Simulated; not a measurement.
# Au4Pb2P4, PBE: a self-consistent calculation at fixed positions

Program: an electronic-structure code (development build), plane waves with its own PAW datasets. The cell is a slab in vacuum. It was generated, and needn't be a real material.

## Input

Lengths are in Å, energies in eV and positions fractional. Keys for the starting density, mixing and convergence are left out.

```yaml
crystal:
  lattice:
    - [5.891175, 0.0, 0.0]
    - [0.8207, -3.183553, 0.0]
    - [0.0, 0.0, 23.403598]
  atoms:
    - { symbol: Au, position: [0.580726, 0.304405, 0.292423] }
    - { symbol: Au, position: [0.474077, 0.806159, 0.044042] }
    - { symbol: Au, position: [0.023941, 0.136161, 0.41553] }
    - { symbol: Au, position: [0.010482, 0.02721, 0.177756] }
    - { symbol: Pb, position: [0.085178, 0.574303, 0.289649] }
    - { symbol: Pb, position: [0.942183, 0.537004, 0.044146] }
    - { symbol: P, position: [0.628124, 0.315181, 0.382378] }
    - { symbol: P, position: [0.4008, 0.850335, 0.15368] }
    - { symbol: P, position: [0.40541, 0.914416, 0.434989] }
    - { symbol: P, position: [0.622015, 0.076049, 0.188558] }
kpoints:
  mp_grid: { grid: [3, 6, 1], shift: [0.5, 0.5, 0.0] }
magnetization:
  spin_polarized: false
scf:
  occupations: { method: fermi_dirac }
  lower_state_search: "off"
hamiltonian:
  pseudopotentials: { kind: paw }
  xc: pbe
basis:
  ecutwfc: 420
```

## Result

- Free energy: -79429.8439 eV per cell, -7942.9844 eV per atom (its zero depends on the PAW datasets)
- Energy extrapolated to zero smearing: -79429.7788 eV per cell
- Valence electrons: 124
- k-points at the start of the run: 9
- Spin: not polarised

Electrons near each atom are the smooth valence density's integral over a sphere (radii in Å: Au 1.40, Pb 1.40, P 1.39). The spheres may overlap, only waves up to 11 Å⁻¹ are summed, and the values aren't ionic charges.

| Atom | Electrons |
|---|---|
| Au 1 | 18.08 |
| Au 2 | 17.74 |
| Au 3 | 17.96 |
| Au 4 | 18.02 |
| Pb 5 | 11.94 |
| Pb 6 | 11.93 |
| P 7 | 5.02 |
| P 8 | 5.13 |
| P 9 | 4.58 |
| P 10 | 5.22 |

Long-wave Fourier components of the smooth valence density, as its integral over the cell times exp(-iG·r), in electrons:

| h k l | d, Å | Re | Im |
|---|---|---|---|
| 0 0 1 | 23.404 | 11.5 | -80.8 |
| 0 0 2 | 11.702 | -4.23 | 0.98 |
| 0 0 3 | 7.801 | 17.6 | -21.5 |
| 0 0 4 | 5.851 | 7.38 | -8.44 |
| 1 0 0 | 5.705 | 10.9 | 0.99 |
| 1 0 1 | 5.542 | -7.06 | -7.13 |
| 1 0 -1 | 5.542 | -10.6 | 11.0 |
| 1 0 2 | 5.128 | -3.17 | -1.85 |
| 1 0 -2 | 5.128 | -2.00 | -4.69 |
| 0 0 5 | 4.681 | 12.9 | -26.5 |
| 1 0 3 | 4.605 | -21.2 | -1.56 |
| 1 0 -3 | 4.605 | -13.9 | 11.9 |
| 1 0 4 | 4.085 | -5.18 | 30.6 |
| 1 0 -4 | 4.085 | -17.4 | -26.7 |

This state isn't known to be the ground state.
